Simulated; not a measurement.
# NdGa3, PBE: a self-consistent calculation at fixed positions

Program: an electronic-structure code (development build), plane waves with its own PAW datasets. The cell is a known structure type with other elements put in, at an estimated volume. It was generated, and needn't be a real material.

## Input

Lengths are in Å, energies in eV and positions fractional. Keys for the starting density, mixing and convergence are left out.

```yaml
crystal:
  lattice:
    - [4.282648, 0.0, 0.0]
    - [0.0, 4.282648, 0.0]
    - [0.0, 0.0, 4.282648]
  atoms:
    - { symbol: Nd, position: [0.0, 0.0, 0.0] }
    - { symbol: Ga, position: [0.0, 0.5, 0.5] }
    - { symbol: Ga, position: [0.5, 0.0, 0.5] }
    - { symbol: Ga, position: [0.5, 0.5, 0.0] }
kpoints:
  mp_grid: { grid: [4, 4, 4], shift: [0.5, 0.5, 0.5] }
magnetization:
  spin_polarized: false
scf:
  occupations: { method: fermi_dirac }
  lower_state_search: "off"
hamiltonian:
  pseudopotentials: { kind: paw }
  xc: pbe
basis:
  ecutwfc: 420
```

## Result

- Free energy: -18680.6820 eV per cell, -4670.1705 eV per atom (its zero depends on the PAW datasets)
- Energy extrapolated to zero smearing: -18680.4426 eV per cell
- Valence electrons: 53
- k-points at the start of the run: 4
- Spin: not polarised

Electrons near each atom are the smooth valence density's integral over a sphere (radii in Å: Nd 1.40, Ga 1.40). The spheres may overlap, only waves up to 11 Å⁻¹ are summed, and the values aren't ionic charges.

| Atom | Electrons |
|---|---|
| Nd 1 | 11.72 |
| Ga 2 | 12.02 |
| Ga 3 | 12.02 |
| Ga 4 | 12.02 |

Long-wave Fourier components of the smooth valence density, as its integral over the cell times exp(-iG·r), in electrons:

| h k l | d, Å | Re | Im |
|---|---|---|---|
| 0 0 1 | 4.283 | -1.28 | 0.00 |
| 0 1 0 | 4.283 | -1.28 | 0.00 |
| 1 0 0 | 4.283 | -1.28 | 0.00 |
| 0 1 1 | 3.028 | -2.60 | 0.00 |
| 0 1 -1 | 3.028 | -2.60 | 0.00 |
| 1 0 1 | 3.028 | -2.60 | 0.00 |
| 1 0 -1 | 3.028 | -2.60 | 0.00 |
| 1 1 0 | 3.028 | -2.60 | 0.00 |
| 1 -1 0 | 3.028 | -2.60 | 0.00 |
| 1 1 1 | 2.473 | 29.0 | 0.00 |
| 1 1 -1 | 2.473 | 29.0 | 0.00 |
| 1 -1 1 | 2.473 | 29.0 | 0.00 |
| 1 -1 -1 | 2.473 | 29.0 | 0.00 |
| 0 0 2 | 2.141 | 25.5 | 0.00 |

This state isn't known to be the ground state.
